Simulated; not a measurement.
# Y4F4Se4, r2SCAN: a self-consistent calculation at fixed positions

Program: an electronic-structure code (development build), plane waves with its own PAW datasets. The cell is a known structure type with other elements put in, then strained and with its atoms displaced. It was generated, and needn't be a real material.

## Input

Lengths are in Å, energies in eV and positions fractional. Keys for the starting density, mixing and convergence are left out.

```yaml
crystal:
  lattice:
    - [4.213988, 0.000123, 1.7e-05]
    - [-2.106888, 3.649444, -3.2e-05]
    - [6.9e-05, -0.000111, 17.34068]
  atoms:
    - { symbol: "Y", position: [0.317676, 0.674575, 0.255133] }
    - { symbol: "Y", position: [0.655225, 0.367318, 0.755414] }
    - { symbol: F, position: [0.386085, 0.616935, 0.760997] }
    - { symbol: F, position: [0.686331, 0.32783, 0.260672] }
    - { symbol: Se, position: [0.303876, 0.671234, 0.067998] }
    - { symbol: Se, position: [0.642421, 0.333888, 0.59056] }
    - { symbol: Se, position: [0.284183, 0.67714, 0.418266] }
    - { symbol: Se, position: [0.620736, 0.251569, 0.910378] }
    - { symbol: F, position: [0.049142, 0.03363, 0.252169] }
    - { symbol: F, position: [0.99392, 0.90573, 0.746375] }
    - { symbol: "Y", position: [0.983596, 0.962296, 0.000178] }
    - { symbol: "Y", position: [0.041428, 0.042874, 0.496385] }
kpoints:
  mp_grid: { grid: [5, 5, 1], shift: [0.0, 0.0, 0.0] }
magnetization:
  spin_polarized: false
scf:
  occupations: { method: cold, width: 0.034 }
  lower_state_search: "off"
hamiltonian:
  pseudopotentials: { kind: paw }
  xc: r2scan
basis:
  ecutwfc: 500
```

## Result

- Free energy: -40614.5440 eV per cell, -3384.5453 eV per atom (its zero depends on the PAW datasets)
- Energy extrapolated to zero smearing: -40614.5440 eV per cell
- Valence electrons: 136
- k-points at the start of the run: 13
- Spin: not polarised

Electrons near each atom are the smooth valence density's integral over a sphere (radii in Å: Y 1.40, F 0.96, Se 1.40). The spheres may overlap, only waves up to 11 Å⁻¹ are summed, and the values aren't ionic charges.

| Atom | Electrons |
|---|---|
| Y 1 | 8.60 |
| Y 2 | 9.22 |
| F 3 | 6.83 |
| F 4 | 6.75 |
| Se 5 | 15.31 |
| Se 6 | 15.18 |
| Se 7 | 15.30 |
| Se 8 | 15.24 |
| F 9 | 6.75 |
| F 10 | 6.80 |
| Y 11 | 8.88 |
| Y 12 | 8.84 |

Long-wave Fourier components of the smooth valence density, as its integral over the cell times exp(-iG·r), in electrons:

| h k l | d, Å | Re | Im |
|---|---|---|---|
| 0 0 1 | 17.341 | 0.46 | 2.45 |
| 0 0 2 | 8.670 | 3.79 | 4.91 |
| 0 0 3 | 5.780 | 4.60 | -0.22 |
| 0 0 4 | 4.335 | 28.3 | -5.70 |
| 1 0 0 | 3.650 | -12.2 | -7.04 |
| 0 1 0 | 3.650 | -8.90 | 0.41 |
| 1 -1 0 | 3.649 | -15.5 | -8.30 |
| 1 0 1 | 3.571 | -26.2 | -7.92 |
| 1 0 -1 | 3.571 | 20.8 | 9.88 |
| 0 1 -1 | 3.571 | -13.8 | 4.49 |
| 0 1 1 | 3.571 | 22.2 | -0.21 |
| 1 -1 1 | 3.571 | 18.8 | 10.4 |
| 1 -1 -1 | 3.571 | -23.5 | -4.01 |
| 0 0 5 | 3.468 | 2.80 | -9.92 |

This state isn't known to be the ground state.
